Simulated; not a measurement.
# As2Ta2Eu2, PBE: a self-consistent calculation at fixed positions

Program: an electronic-structure code (development build), plane waves with its own PAW datasets. The cell is a known structure type with other elements put in, then strained and with its atoms displaced. It was generated, and needn't be a real material.

## Input

Lengths are in Å, energies in eV and positions fractional. Keys for the starting density, mixing and convergence are left out.

```yaml
crystal:
  lattice:
    - [4.508053, -0.000745, -0.005762]
    - [-0.000745, 4.504127, 0.006997]
    - [-0.009695, 0.011772, 7.57275]
  atoms:
    - { symbol: As, position: [0.982617, 0.517268, 0.210558] }
    - { symbol: As, position: [0.553429, 0.993961, 0.821788] }
    - { symbol: Ta, position: [0.023956, 0.942828, 0.032689] }
    - { symbol: Ta, position: [0.524242, 0.413209, 0.96856] }
    - { symbol: Eu, position: [0.969371, 0.482191, 0.640533], spin: 7, spin_axis: [-0.92964, -0.34964, 0.11631] }
    - { symbol: Eu, position: [0.499526, 0.01877, 0.388582], spin: 7, spin_axis: [0.20602, -0.90487, -0.37251] }
kpoints:
  mp_grid: { grid: [4, 4, 3], shift: [0.0, 0.5, 0.0] }
magnetization:
  noncollinear: true
  spin_orbit: false
scf:
  occupations: { method: fermi_dirac, width: 0.0745 }
hamiltonian:
  pseudopotentials: { kind: paw }
  xc: pbe
basis:
  ecutwfc: 420
```

## Result

- Free energy: -47109.9798 eV per cell, -7851.6633 eV per atom (its zero depends on the PAW datasets)
- Energy extrapolated to zero smearing: -47109.9187 eV per cell
- Valence electrons: 90
- k-points at the start of the run: 24
- Spin: spinor wavefunctions
- Total spin moment of the cell: about (-7.4, -12.8, -2.6) μB

Electrons near each atom are the smooth valence density's integral over a sphere (radii in Å: As 1.40, Ta 1.40, Eu 1.40). The spheres may overlap, only waves up to 11 Å⁻¹ are summed, and the values aren't ionic charges. The spin moments are the program's own, under a smooth weight round each atom that overlaps its neighbours', so an atom can show some of a neighbour's spin and they needn't add up to the total.

| Atom | Electrons | Spin moment (x, y, z), μB |
|---|---|---|
| As 1 | 14.27 | 0.01, 0.01, 0.00 |
| As 2 | 14.56 | 0.00, 0.01, 0.00 |
| Ta 3 | 11.17 | 0.01, 0.01, 0.00 |
| Ta 4 | 11.31 | -0.02, -0.03, -0.01 |
| Eu 5 | 14.83 | -3.21, -5.54, -1.12 |
| Eu 6 | 14.78 | -3.22, -5.55, -1.13 |

Long-wave Fourier components of the smooth valence density, as its integral over the cell times exp(-iG·r), in electrons:

| h k l | d, Å | Re | Im |
|---|---|---|---|
| 0 0 1 | 7.573 | 10.8 | 0.90 |
| 1 0 0 | 4.508 | 0.39 | 7.89 |
| 0 1 0 | 4.504 | 0.79 | -2.74 |
| 1 0 -1 | 3.878 | 4.21 | 8.58 |
| 0 1 1 | 3.876 | 3.81 | 2.99 |
| 1 0 1 | 3.869 | -4.83 | -7.40 |
| 0 1 -1 | 3.866 | -1.02 | -1.09 |
| 0 0 2 | 3.786 | -2.41 | 3.52 |
| 1 -1 0 | 3.187 | -28.9 | -8.51 |
| 1 1 0 | 3.186 | -27.1 | 5.41 |
| 1 -1 -1 | 2.942 | 22.4 | -4.41 |
| 1 1 1 | 2.937 | 18.3 | 6.08 |
| 1 1 -1 | 2.936 | 18.2 | 5.95 |
| 1 -1 1 | 2.933 | 11.7 | -5.08 |

This state isn't known to be the ground state.
